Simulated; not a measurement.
# VF3, r2SCAN +U: a self-consistent calculation at fixed positions

Program: an electronic-structure code (development build), plane waves with its own PAW datasets. The cell is a known structure type with other elements put in, at an estimated volume. It was generated, and needn't be a real material.

## Input

Lengths are in Å, energies in eV and positions fractional. Keys for the starting density, mixing and convergence are left out.

```yaml
crystal:
  lattice:
    - [3.82941677, 0.0, 0.0]
    - [0.0, 3.82941677, 0.0]
    - [0.0, 0.0, 3.82941677]
  atoms:
    - { symbol: V, position: [0.0, 0.0, 0.0], spin: 2.0 }
    - { symbol: F, position: [0.5, 0.0, 0.0] }
    - { symbol: F, position: [0.0, 0.5, 0.0] }
    - { symbol: F, position: [0.0, 0.0, 0.5] }
kpoints:
  mp_grid: { grid: [5, 5, 5], shift: [0.5, 0.5, 0.5] }
magnetization:
  spin_polarized: true
scf:
  occupations: { method: fermi_dirac, width: 0.0579 }
hamiltonian:
  pseudopotentials: { kind: paw }
  xc: r2scan
  hubbard:
    projectors: all-electron-ortho-atomic
    sites: [{ species: V, l: d, u_eff: 2.75 }]
basis:
  ecutwfc: 500
```

## Result

- Free energy: -5349.3244 eV per cell, -1337.3311 eV per atom (its zero depends on the PAW datasets)
- Energy extrapolated to zero smearing: -5349.3244 eV per cell
- Valence electrons: 34
- k-points at the start of the run: 63 (the crystal's symmetry wasn't imposed)
- Spin: collinear
- Total spin moment of the cell: about 2.0 μB

Electrons near each atom are the smooth valence density's integral over a sphere (radii in Å: V 1.40, F 0.96). The spheres may overlap, only waves up to 11 Å⁻¹ are summed, and the values aren't ionic charges. The spin moments are the program's own, from other spheres that don't overlap.

| Atom | Electrons | Spin moment, μB |
|---|---|---|
| V 1 | 12.97 | 1.54 |
| F 2 | 6.82 | 0.02 |
| F 3 | 6.82 | 0.02 |
| F 4 | 6.82 | 0.02 |

Eigenvalues of the Hubbard occupation matrices (spin up; spin down):

- V 1 3d: 0.10 0.18 0.18 0.99 0.99; 0.07 0.07 0.08 0.16 0.16

Long-wave Fourier components of the smooth valence density, as the integral over the cell of the density times exp(-iG·r), in electrons:

| h k l | d, Å | Re | Im |
|---|---|---|---|
| 0 0 1 | 3.829 | 15.4 | 0.00 |
| 0 1 0 | 3.829 | 15.4 | 0.00 |
| 1 0 0 | 3.829 | 15.4 | 0.00 |
| 0 1 1 | 2.708 | 2.41 | 0.00 |
| 0 1 -1 | 2.708 | 2.31 | 0.00 |
| 1 0 1 | 2.708 | 2.41 | 0.00 |
| 1 0 -1 | 2.708 | 2.31 | 0.00 |
| 1 1 0 | 2.708 | 2.41 | 0.00 |
| 1 -1 0 | 2.708 | 2.31 | 0.00 |
| 1 1 1 | 2.211 | -6.88 | 0.00 |
| 1 1 -1 | 2.211 | -6.95 | 0.00 |
| 1 -1 1 | 2.211 | -6.95 | 0.00 |
| 1 -1 -1 | 2.211 | -6.95 | 0.00 |
| 0 0 2 | 1.915 | 17.0 | 0.00 |

This state isn't known to be the ground state.
